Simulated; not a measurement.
# MgCl2O2H4Br, a composed functional: a self-consistent calculation at fixed positions

Program: an electronic-structure code (development build), plane waves with its own PAW datasets. The cell is a crystal's, with a point defect. It was generated, and needn't be a real material.

## Input

Lengths are in Å, energies in eV and positions fractional. Keys for the starting density, mixing and convergence are left out.

```yaml
crystal:
  lattice:
    - [3.979648, 4.508428, 0.028531]
    - [4.043276, -4.563416, -0.129083]
    - [0.666082, -0.070672, -3.832127]
  atoms:
    - { symbol: Mg, position: [0.012245, 0.000902, 0.005401] }
    - { symbol: Cl, position: [0.242733, 0.238424, 0.440086] }
    - { symbol: Cl, position: [0.755155, 0.757367, 0.570271] }
    - { symbol: O, position: [0.238704, 0.767261, 0.003494] }
    - { symbol: O, position: [0.765315, 0.236581, 0.01034] }
    - { symbol: H, position: [0.388136, 0.77148, 0.854185] }
    - { symbol: H, position: [0.230931, 0.606634, 0.154491] }
    - { symbol: H, position: [0.609352, 0.227239, 0.152853] }
    - { symbol: H, position: [0.769239, 0.390925, 0.851918] }
    - { symbol: Br, position: [0.940212, 0.520481, 0.224395] }
kpoints:
  mp_grid: { grid: [2, 2, 3], shift: [0, 0, 0] }
magnetization:
  spin_polarized: false
scf:
  occupations: { method: fermi_dirac }
hamiltonian:
  pseudopotentials: { kind: paw }
  xc:
    exchange: pbe
    correlation: pbe
    exx: { coeff: 0.207, omega: 0.208 }
total_charge: -1
basis:
  ecutwfc: 420
```

## Result

The hybrid ran on the mesh above. Its free energy and density were then corrected to a 3×3×5 mesh, by adding the change that a PBE run showed between the two meshes.

- Free energy: -8062.7143 eV per cell, -806.2714 eV per atom (its zero depends on the PAW datasets)
- Valence electrons: 48
- k-points at the start of the run: 8
- Spin: not polarised

Electrons near each atom are the smooth valence density's integral over a sphere (radii in Å: Mg 1.40, Cl 1.28, O 0.95, H 0.66, Br 1.40). The spheres may overlap, only waves up to 11 Å⁻¹ are summed, and the values aren't ionic charges.

| Atom | Electrons |
|---|---|
| Mg 1 | 8.88 |
| Cl 2 | 6.30 |
| Cl 3 | 6.37 |
| O 4 | 6.00 |
| O 5 | 5.98 |
| H 6 | 0.94 |
| H 7 | 0.90 |
| H 8 | 0.89 |
| H 9 | 0.88 |
| Br 10 | 6.68 |

Long-wave Fourier components of the smooth valence density, as its integral over the cell times exp(-iG·r), in electrons:

| h k l | d, Å | Re | Im |
|---|---|---|---|
| 0 1 0 | 5.973 | 3.85 | 0.77 |
| 1 0 0 | 5.929 | 14.4 | 1.48 |
| 1 -1 0 | 4.534 | 1.60 | -2.96 |
| 1 1 0 | 3.943 | 5.44 | -2.10 |
| 0 0 1 | 3.822 | 11.4 | -4.51 |
| 0 1 1 | 3.485 | 3.44 | 3.63 |
| 1 0 1 | 3.395 | 5.83 | -3.92 |
| 1 0 -1 | 3.056 | 9.56 | 2.82 |
| 1 1 1 | 3.037 | 23.0 | 1.24 |
| 0 1 -1 | 3.006 | 9.56 | -2.47 |
| 0 2 0 | 2.986 | -6.77 | -0.74 |
| 1 -1 -1 | 2.973 | -8.09 | -3.52 |
| 2 0 0 | 2.964 | -7.60 | 0.96 |
| 1 -1 1 | 2.874 | -10.4 | 2.05 |

This state isn't known to be the ground state.
